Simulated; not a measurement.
# TlClO4, PBE: a self-consistent calculation at fixed positions

Program: an electronic-structure code (development build), plane waves with its own PAW datasets. The cell matches entry 1010570 of the Crystallography Open Database, at 0.977 times its volume per atom.

## Input

Lengths are in Å, energies in eV and positions fractional. Keys for the starting density, mixing and convergence are left out.

```yaml
crystal:
  lattice:
    - [0.0, 3.775463, 3.775463]
    - [3.775463, 0.0, 3.775463]
    - [3.775463, 3.775463, 0.0]
  atoms:
    - { symbol: Tl, position: [0.5, 0.5, 0.5] }
    - { symbol: Cl, position: [0.0, 0.0, 0.0] }
    - { symbol: O, position: [0.127, 0.127, 0.127] }
    - { symbol: O, position: [0.619, 0.127, 0.127] }
    - { symbol: O, position: [0.127, 0.127, 0.619] }
    - { symbol: O, position: [0.127, 0.619, 0.127] }
kpoints:
  mp_grid: { grid: [4, 4, 4], shift: [0.0, 0.0, 0.0] }
magnetization:
  spin_polarized: false
scf:
  occupations: { method: fermi_dirac }
  lower_state_search: "off"
hamiltonian:
  pseudopotentials: { kind: paw }
  xc: pbe
basis:
  ecutwfc: 420
```

## Result

- Free energy: -14782.6123 eV per cell, -2463.7687 eV per atom (its zero depends on the PAW datasets)
- Energy extrapolated to zero smearing: -14782.6123 eV per cell
- Valence electrons: 44
- k-points at the start of the run: 8
- Spin: not polarised

Electrons near each atom are the smooth valence density's integral over a sphere (radii in Å: Tl 1.40, Cl 1.28, O 0.95). The spheres may overlap, only waves up to 11 Å⁻¹ are summed, and the values aren't ionic charges.

| Atom | Electrons |
|---|---|
| Tl 1 | 11.08 |
| Cl 2 | 7.73 |
| O 3 | 5.55 |
| O 4 | 5.55 |
| O 5 | 5.55 |
| O 6 | 5.55 |

Long-wave Fourier components of the smooth valence density, as its integral over the cell times exp(-iG·r), in electrons:

| h k l | d, Å | Re | Im |
|---|---|---|---|
| 0 1 0 | 4.359 | 2.34 | -7.63 |
| 1 0 0 | 4.359 | 2.34 | -7.63 |
| 0 0 1 | 4.359 | 2.34 | -7.63 |
| 1 1 1 | 4.359 | 2.34 | 7.63 |
| 0 1 1 | 3.776 | 12.0 | 0.00 |
| 1 0 1 | 3.776 | 12.0 | 0.00 |
| 1 1 0 | 3.776 | 12.0 | 0.00 |
| 1 -1 0 | 2.670 | 8.40 | 0.00 |
| 0 1 -1 | 2.670 | 8.40 | 0.00 |
| 1 0 -1 | 2.670 | 8.40 | 0.00 |
| 1 1 2 | 2.670 | 8.40 | 0.00 |
| 1 2 1 | 2.670 | 8.40 | 0.00 |
| 2 1 1 | 2.670 | 8.40 | 0.00 |
| 1 -1 1 | 2.277 | -8.01 | 4.94 |

This state isn't known to be the ground state.
